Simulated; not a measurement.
# O8Rb3, PBE: a self-consistent calculation at fixed positions

Program: an electronic-structure code (development build), plane waves with its own PAW datasets. The cell is a crystal's, with a point defect. It was generated, and needn't be a real material.

## Input

Lengths are in Å, energies in eV and positions fractional. Keys for the starting density, mixing and convergence are left out.

```yaml
crystal:
  lattice:
    - [-3.535171, 3.542893, 4.046371]
    - [3.54011, -3.554806, 4.061114]
    - [3.544362, 3.563997, -4.056793]
  atoms:
    - { symbol: O, position: [0.354798, 0.375952, 0.251721] }
    - { symbol: O, position: [0.678094, 0.92564, 0.019856] }
    - { symbol: O, position: [0.069125, 0.077173, 0.748869] }
    - { symbol: O, position: [0.940835, 0.661943, 0.038086] }
    - { symbol: Rb, position: [0.493454, 0.481217, 0.973732] }
    - { symbol: O, position: [0.222684, 0.231316, 0.377683] }
    - { symbol: O, position: [0.714643, 0.161264, 0.995669] }
    - { symbol: O, position: [0.836325, 0.856769, 0.552258] }
    - { symbol: O, position: [0.170638, 0.746971, 0.024096] }
    - { symbol: Rb, position: [0.771975, 0.260242, 0.487599] }
    - { symbol: Rb, position: [0.289725, 0.773572, 0.506932] }
kpoints:
  mp_grid: { grid: [4, 4, 4], shift: [0.5, 0.5, 0.0] }
magnetization:
  spin_polarized: false
scf:
  occupations: { method: fermi_dirac }
  lower_state_search: "off"
hamiltonian:
  pseudopotentials: { kind: paw }
  xc: pbe
total_charge: -2
basis:
  ecutwfc: 420
```

## Result

- Free energy: -14317.6458 eV per cell, -1301.6042 eV per atom (its zero depends on the PAW datasets)
- Energy extrapolated to zero smearing: -14317.4279 eV per cell
- Valence electrons: 77
- k-points at the start of the run: 32
- Spin: not polarised

Electrons near each atom are the smooth valence density's integral over a sphere (radii in Å: O 0.95, Rb 1.40). The spheres may overlap, only waves up to 11 Å⁻¹ are summed, and the values aren't ionic charges.

| Atom | Electrons |
|---|---|
| O 1 | 5.39 |
| O 2 | 5.47 |
| O 3 | 5.58 |
| O 4 | 5.51 |
| Rb 5 | 7.56 |
| O 6 | 5.35 |
| O 7 | 5.48 |
| O 8 | 5.59 |
| O 9 | 5.50 |
| Rb 10 | 7.54 |
| Rb 11 | 7.56 |

Long-wave Fourier components of the smooth valence density, as its integral over the cell times exp(-iG·r), in electrons:

| h k l | d, Å | Re | Im |
|---|---|---|---|
| 0 1 -1 | 5.352 | -1.02 | -1.64 |
| 0 1 0 | 5.338 | 3.74 | -0.53 |
| 1 0 0 | 5.337 | 2.06 | -0.08 |
| 1 0 -1 | 5.332 | 1.14 | 0.60 |
| 0 0 1 | 5.024 | 5.83 | -3.94 |
| 1 -1 0 | 5.011 | 4.35 | 2.02 |
| 1 1 -1 | 4.054 | -7.92 | 4.74 |
| 1 -1 1 | 3.553 | -3.08 | -2.59 |
| 1 -1 -1 | 3.542 | -2.21 | -2.35 |
| 1 1 -2 | 3.157 | 3.35 | 10.8 |
| 0 2 -1 | 3.156 | 5.73 | -15.5 |
| 1 1 0 | 3.153 | 8.92 | 12.6 |
| 2 0 -1 | 3.147 | 6.28 | -18.8 |
| 0 1 -2 | 2.962 | -9.34 | 15.0 |

This state isn't known to be the ground state.
